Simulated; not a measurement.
# Mn2In4S8, r2SCAN +U: a self-consistent calculation at fixed positions

Program: an electronic-structure code (development build), plane waves with its own PAW datasets. The cell matches entry 9012325 of the Crystallography Open Database, at 1.009 times its volume per atom.

## Input

Lengths are in Å, energies in eV and positions fractional. Keys for the starting density, mixing and convergence are left out.

```yaml
crystal:
  lattice:
    - [0.0, 5.36342, 5.36342]
    - [5.36342, 0.0, 5.36342]
    - [5.36342, 5.36342, 0.0]
  atoms:
    - { symbol: Mn, position: [0.0, 0.0, 0.0] }
    - { symbol: Mn, position: [0.25, 0.25, 0.25] }
    - { symbol: In, position: [0.625, 0.625, 0.625] }
    - { symbol: In, position: [0.125, 0.625, 0.625] }
    - { symbol: In, position: [0.625, 0.625, 0.125] }
    - { symbol: In, position: [0.625, 0.125, 0.625] }
    - { symbol: S, position: [0.384, 0.384, 0.384] }
    - { symbol: S, position: [0.402, 0.866, 0.866] }
    - { symbol: S, position: [0.384, 0.384, 0.848] }
    - { symbol: S, position: [0.866, 0.402, 0.866] }
    - { symbol: S, position: [0.848, 0.384, 0.384] }
    - { symbol: S, position: [0.866, 0.866, 0.866] }
    - { symbol: S, position: [0.384, 0.848, 0.384] }
    - { symbol: S, position: [0.866, 0.866, 0.402] }
kpoints:
  mp_grid: { grid: [3, 3, 3], shift: [0.0, 0.0, 0.0] }
magnetization:
  spin_polarized: false
scf:
  occupations: { method: fermi_dirac }
  lower_state_search: "off"
hamiltonian:
  pseudopotentials: { kind: paw }
  xc: r2scan
  hubbard: { projectors: atomic, sites: [{ species: Mn, l: d, u_eff: 2.32 }] }
basis:
  ecutwfc: 500
```

## Result

- Free energy: -37502.6580 eV per cell, -2678.7613 eV per atom (its zero depends on the PAW datasets)
- Energy extrapolated to zero smearing: -37502.4802 eV per cell
- Valence electrons: 130
- k-points at the start of the run: 4
- Spin: not polarised

Electrons near each atom are the smooth valence density's integral over a sphere (radii in Å: Mn 1.40, In 1.40, S 1.32). The spheres may overlap, only waves up to 11 Å⁻¹ are summed, and the values aren't ionic charges.

| Atom | Electrons |
|---|---|
| Mn 1 | 14.00 |
| Mn 2 | 14.00 |
| In 3 | 11.46 |
| In 4 | 11.46 |
| In 5 | 11.46 |
| In 6 | 11.46 |
| S 7 | 5.40 |
| S 8 | 5.40 |
| S 9 | 5.40 |
| S 10 | 5.40 |
| S 11 | 5.40 |
| S 12 | 5.40 |
| S 13 | 5.40 |
| S 14 | 5.40 |

Eigenvalues of the Hubbard occupation matrices (for one spin):

- Mn 1 3d: 0.33 0.33 0.33 0.99 0.99
- Mn 2 3d: 0.33 0.33 0.33 0.99 0.99

Long-wave Fourier components of the smooth valence density, as its integral over the cell times exp(-iG·r), in electrons:

| h k l | d, Å | Re | Im |
|---|---|---|---|
| 0 0 1 | 6.193 | -4.57 | 4.57 |
| 0 1 0 | 6.193 | -4.57 | 4.57 |
| 1 0 0 | 6.193 | -4.57 | 4.57 |
| 1 1 1 | 6.193 | -4.57 | -4.57 |
| 0 1 -1 | 3.792 | 23.5 | 0.00 |
| 1 0 -1 | 3.792 | 23.5 | 0.00 |
| 1 1 2 | 3.792 | 23.5 | 0.00 |
| 1 2 1 | 3.792 | 23.5 | 0.00 |
| 1 -1 0 | 3.792 | 23.5 | 0.00 |
| 2 1 1 | 3.792 | 23.5 | 0.00 |
| 0 1 2 | 3.234 | 21.6 | 21.6 |
| 0 2 1 | 3.234 | 21.6 | 21.6 |
| 1 0 2 | 3.234 | 21.6 | 21.6 |
| 1 1 -1 | 3.234 | 21.6 | -21.6 |

A later search on this cell and these settings reached a state 37 meV per atom lower, so the state above isn't the ground state.
